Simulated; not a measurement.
# Eu4Ce2, PBE: a self-consistent calculation at fixed positions

Program: an electronic-structure code (development build), plane waves with its own PAW datasets. The cell is disordered. It was generated, and needn't be a real material.

## Input

Lengths are in Å, energies in eV and positions fractional. Keys for the starting density, mixing and convergence are left out.

```yaml
crystal:
  lattice:
    - [6.290778, -0.485731, -0.90745]
    - [0.045034, 7.125316, -0.967097]
    - [-1.3199, 1.878528, 6.502188]
  atoms:
    - { symbol: Eu, position: [0.147548, 0.657796, 0.315049] }
    - { symbol: Eu, position: [0.863866, 0.039799, 0.908204] }
    - { symbol: Ce, position: [0.738428, 0.53378, 0.775858] }
    - { symbol: Ce, position: [0.377549, 0.33382, 0.079289] }
    - { symbol: Eu, position: [0.311907, 0.832854, 0.817626] }
    - { symbol: Eu, position: [0.677139, 0.903289, 0.348722] }
kpoints:
  mp_grid: { grid: [3, 3, 3], shift: [0.5, 0.5, 0.5] }
magnetization:
  spin_polarized: false
scf:
  occupations: { method: fermi_dirac }
  lower_state_search: "off"
hamiltonian:
  pseudopotentials: { kind: paw }
  xc: pbe
basis:
  ecutwfc: 420
```

## Result

- Free energy: -48186.4352 eV per cell, -8031.0725 eV per atom (its zero depends on the PAW datasets)
- Energy extrapolated to zero smearing: -48184.3470 eV per cell
- Valence electrons: 92
- k-points at the start of the run: 14
- Spin: not polarised

Electrons near each atom are the smooth valence density's integral over a sphere (radii in Å: Eu 1.40, Ce 1.40). The spheres may overlap, only waves up to 11 Å⁻¹ are summed, and the values aren't ionic charges.

| Atom | Electrons |
|---|---|
| Eu 1 | 14.70 |
| Eu 2 | 14.73 |
| Ce 3 | 9.27 |
| Ce 4 | 9.26 |
| Eu 5 | 14.71 |
| Eu 6 | 14.72 |

Long-wave Fourier components of the smooth valence density, as its integral over the cell times exp(-iG·r), in electrons:

| h k l | d, Å | Re | Im |
|---|---|---|---|
| 0 1 0 | 7.118 | 11.5 | 24.0 |
| 0 0 1 | 6.418 | 13.9 | 0.82 |
| 1 0 0 | 5.986 | -1.01 | 1.69 |
| 1 0 -1 | 5.387 | 5.54 | -3.01 |
| 0 1 1 | 5.117 | 7.83 | -7.92 |
| 1 -1 0 | 4.585 | -8.30 | 12.3 |
| 1 1 0 | 4.578 | 8.56 | 15.1 |
| 1 -1 -1 | 4.550 | -0.80 | -1.50 |
| 0 1 -1 | 4.479 | 2.47 | -16.7 |
| 1 1 -1 | 4.080 | -15.4 | -17.9 |
| 1 0 1 | 3.782 | -2.66 | -2.56 |
| 0 2 0 | 3.559 | 5.70 | 7.02 |
| 1 1 1 | 3.452 | 38.7 | 13.5 |
| 1 0 -2 | 3.341 | 8.48 | -1.51 |

This state isn't known to be the ground state.
